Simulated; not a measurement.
# Os2C4, PBE: a self-consistent calculation at fixed positions

Program: an electronic-structure code (development build), plane waves with its own PAW datasets. The cell is a known structure type with other elements put in, at an estimated volume. It was generated, and needn't be a real material.

## Input

Lengths are in Å, energies in eV and positions fractional. Keys for the starting density, mixing and convergence are left out.

```yaml
crystal:
  lattice:
    - [4.276738, 0.0, 0.0]
    - [0.0, 4.276738, 0.0]
    - [0.0, 0.0, 2.849249]
  atoms:
    - { symbol: Os, position: [0.0, 0.0, 0.0] }
    - { symbol: Os, position: [0.5, 0.5, 0.5] }
    - { symbol: C, position: [0.303, 0.303, 0.0] }
    - { symbol: C, position: [0.197, 0.803, 0.5] }
    - { symbol: C, position: [0.697, 0.697, 0.0] }
    - { symbol: C, position: [0.803, 0.197, 0.5] }
kpoints:
  mp_grid: { grid: [4, 4, 6], shift: [0.0, 0.0, 0.5] }
magnetization:
  spin_polarized: false
scf:
  occupations: { method: fermi_dirac, width: 0.0184 }
  lower_state_search: "off"
hamiltonian:
  pseudopotentials: { kind: paw }
  xc: pbe
basis:
  ecutwfc: 420
```

## Result

- Free energy: -23756.8171 eV per cell, -3959.4695 eV per atom (its zero depends on the PAW datasets)
- Energy extrapolated to zero smearing: -23756.8153 eV per cell
- Valence electrons: 48
- k-points at the start of the run: 18
- Spin: not polarised

Electrons near each atom are the smooth valence density's integral over a sphere (radii in Å: Os 1.40, C 1.06). The spheres may overlap, only waves up to 11 Å⁻¹ are summed, and the values aren't ionic charges.

| Atom | Electrons |
|---|---|
| Os 1 | 17.05 |
| Os 2 | 17.05 |
| C 3 | 4.51 |
| C 4 | 4.51 |
| C 5 | 4.51 |
| C 6 | 4.51 |

Long-wave Fourier components of the smooth valence density, as its integral over the cell times exp(-iG·r), in electrons:

| h k l | d, Å | Re | Im |
|---|---|---|---|
| 1 1 0 | 3.024 | 19.2 | 0.00 |
| 1 -1 0 | 3.024 | 19.2 | 0.00 |
| 0 1 1 | 2.371 | 11.4 | 0.00 |
| 0 1 -1 | 2.371 | 11.4 | 0.00 |
| 1 0 1 | 2.371 | 11.4 | 0.00 |
| 1 0 -1 | 2.371 | 11.4 | 0.00 |
| 0 2 0 | 2.138 | 6.86 | 0.00 |
| 2 0 0 | 2.138 | 6.86 | 0.00 |
| 1 1 1 | 2.074 | -4.81 | 0.00 |
| 1 1 -1 | 2.074 | -4.81 | 0.00 |
| 1 -1 1 | 2.074 | 4.81 | 0.00 |
| 1 -1 -1 | 2.074 | 4.81 | 0.00 |
| 1 2 0 | 1.913 | 2.64 | 0.00 |
| 1 -2 0 | 1.913 | -2.64 | 0.00 |

This state isn't known to be the ground state.
